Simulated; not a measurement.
# RbN3O6Cd, a composed functional: a self-consistent calculation at fixed positions

Program: an electronic-structure code (development build), plane waves with its own PAW datasets. The cell is a crystal's, with a point defect. It was generated, and needn't be a real material.

## Input

Lengths are in Å, energies in eV and positions fractional. Keys for the starting density, mixing and convergence are left out.

```yaml
crystal:
  lattice:
    - [3.786191, 2.281676, 3.04036]
    - [-3.979993, 2.350906, 3.230971]
    - [-0.036946, -4.558546, 3.082694]
  atoms:
    - { symbol: Rb, position: [0.002182, 0.993754, 0.003844] }
    - { symbol: "N", position: [0.027072, 0.053362, 0.447489] }
    - { symbol: "N", position: [0.450503, 0.049288, 0.071713] }
    - { symbol: "N", position: [0.077911, 0.48076, 0.029513] }
    - { symbol: O, position: [0.825208, 0.054934, 0.586994] }
    - { symbol: O, position: [0.598922, 0.837604, 0.061231] }
    - { symbol: O, position: [0.047308, 0.61157, 0.8314] }
    - { symbol: O, position: [0.233197, 0.074215, 0.579246] }
    - { symbol: O, position: [0.578974, 0.235972, 0.073156] }
    - { symbol: O, position: [0.058596, 0.592494, 0.224427] }
    - { symbol: Cd, position: [0.554635, 0.544207, 0.533299] }
kpoints:
  mp_grid: { grid: [4, 3, 4], shift: [0.0, 0.5, 0.0] }
magnetization:
  spin_polarized: false
scf:
  occupations: { method: fermi_dirac }
  lower_state_search: "off"
hamiltonian:
  pseudopotentials: { kind: paw }
  xc:
    exchange: { pbe: { weight: 1.0, kappa: 0.798, mu: 0.2245 } }
    correlation: { pbe: { weight: 1.0, beta: 0.074 } }
basis:
  ecutwfc: 420
```

## Result

- Free energy: -16065.6146 eV per cell, -1460.5104 eV per atom (its zero depends on the PAW datasets)
- Energy extrapolated to zero smearing: -16065.5066 eV per cell
- Valence electrons: 80
- k-points at the start of the run: 26
- Spin: not polarised

Electrons near each atom are the smooth valence density's integral over a sphere (radii in Å: Rb 1.40, N 1.02, O 0.95, Cd 1.40). The spheres may overlap, only waves up to 11 Å⁻¹ are summed, and the values aren't ionic charges.

| Atom | Electrons |
|---|---|
| Rb 1 | 7.76 |
| N 2 | 5.52 |
| N 3 | 5.47 |
| N 4 | 5.77 |
| O 5 | 5.73 |
| O 6 | 5.62 |
| O 7 | 5.78 |
| O 8 | 5.80 |
| O 9 | 5.87 |
| O 10 | 5.93 |
| Cd 11 | 18.30 |

Long-wave Fourier components of the smooth valence density, as its integral over the cell times exp(-iG·r), in electrons:

| h k l | d, Å | Re | Im |
|---|---|---|---|
| 0 1 0 | 5.639 | -1.07 | 3.22 |
| 0 0 1 | 5.498 | -1.88 | -0.28 |
| 1 0 0 | 5.361 | -1.27 | 3.27 |
| 0 1 -1 | 3.975 | 9.45 | 1.82 |
| 1 0 -1 | 3.916 | 9.86 | -4.08 |
| 0 1 1 | 3.898 | 8.12 | -0.48 |
| 1 1 0 | 3.891 | 7.78 | 0.20 |
| 1 -1 0 | 3.879 | 10.2 | -2.03 |
| 1 0 1 | 3.765 | 8.80 | -1.92 |
| 1 1 -1 | 3.241 | -23.7 | 10.7 |
| 1 -1 -1 | 3.192 | -24.0 | -6.77 |
| 1 -1 1 | 3.147 | -23.9 | 5.98 |
| 1 1 1 | 3.115 | -16.8 | 21.1 |
| 0 2 0 | 2.819 | 24.4 | -20.1 |

This state isn't known to be the ground state.
